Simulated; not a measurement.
# Lu2Rh2, r2SCAN: a self-consistent calculation at fixed positions

Program: an electronic-structure code (development build), plane waves with its own PAW datasets. The cell is strained, with displaced atoms. It was generated, and needn't be a real material.

## Input

Lengths are in Å, energies in eV and positions fractional. Keys for the starting density, mixing and convergence are left out.

```yaml
crystal:
  lattice:
    - [6.908661, -0.176347, 0.042148]
    - [-0.088174, 3.433164, 0.206928]
    - [0.021074, 0.206928, 3.36481]
  atoms:
    - { symbol: Lu, position: [0.007276, 0.983233, 0.104271] }
    - { symbol: Lu, position: [0.509673, 0.927201, 0.023331] }
    - { symbol: Rh, position: [0.253526, 0.469079, 0.506307] }
    - { symbol: Rh, position: [0.730829, 0.46507, 0.562398] }
kpoints:
  mp_grid: { grid: [3, 5, 5], shift: [0.0, 0.5, 0.0] }
magnetization:
  spin_polarized: false
scf:
  occupations: { method: cold, width: 0.0754 }
  lower_state_search: "off"
hamiltonian:
  pseudopotentials: { kind: paw }
  xc: r2scan
basis:
  ecutwfc: 500
```

## Result

- Free energy: -42321.4438 eV per cell, -10580.3609 eV per atom (its zero depends on the PAW datasets)
- Energy extrapolated to zero smearing: -42321.4434 eV per cell
- Valence electrons: 84
- k-points at the start of the run: 38
- Spin: not polarised

Electrons near each atom are the smooth valence density's integral over a sphere (radii in Å: Lu 1.40, Rh 1.40). The spheres may overlap, only waves up to 11 Å⁻¹ are summed, and the values aren't ionic charges.

| Atom | Electrons |
|---|---|
| Lu 1 | 22.92 |
| Lu 2 | 23.03 |
| Rh 3 | 16.27 |
| Rh 4 | 16.28 |

Long-wave Fourier components of the smooth valence density, as the integral over the cell of the density times exp(-iG·r), in electrons:

| h k l | d, Å | Re | Im |
|---|---|---|---|
| 1 0 0 | 6.901 | -2.21 | 0.23 |
| 2 0 0 | 3.451 | 13.2 | -6.31 |
| 0 1 0 | 3.410 | 11.6 | 5.21 |
| 0 0 1 | 3.346 | 9.98 | -8.86 |
| 1 -1 0 | 3.123 | 3.36 | 5.86 |
| 1 0 1 | 3.031 | -6.00 | -7.20 |
| 1 1 0 | 2.996 | 3.02 | -5.15 |
| 1 0 -1 | 2.991 | 2.06 | 9.71 |
| 0 1 1 | 2.549 | 46.0 | -3.51 |
| 2 -1 0 | 2.492 | 45.2 | -13.2 |
| 2 0 1 | 2.423 | 42.4 | -16.0 |
| 1 -1 -1 | 2.412 | -4.83 | 12.3 |
| 2 0 -1 | 2.382 | 42.4 | 13.2 |
| 1 1 1 | 2.371 | -0.52 | -11.8 |

This state isn't known to be the ground state.
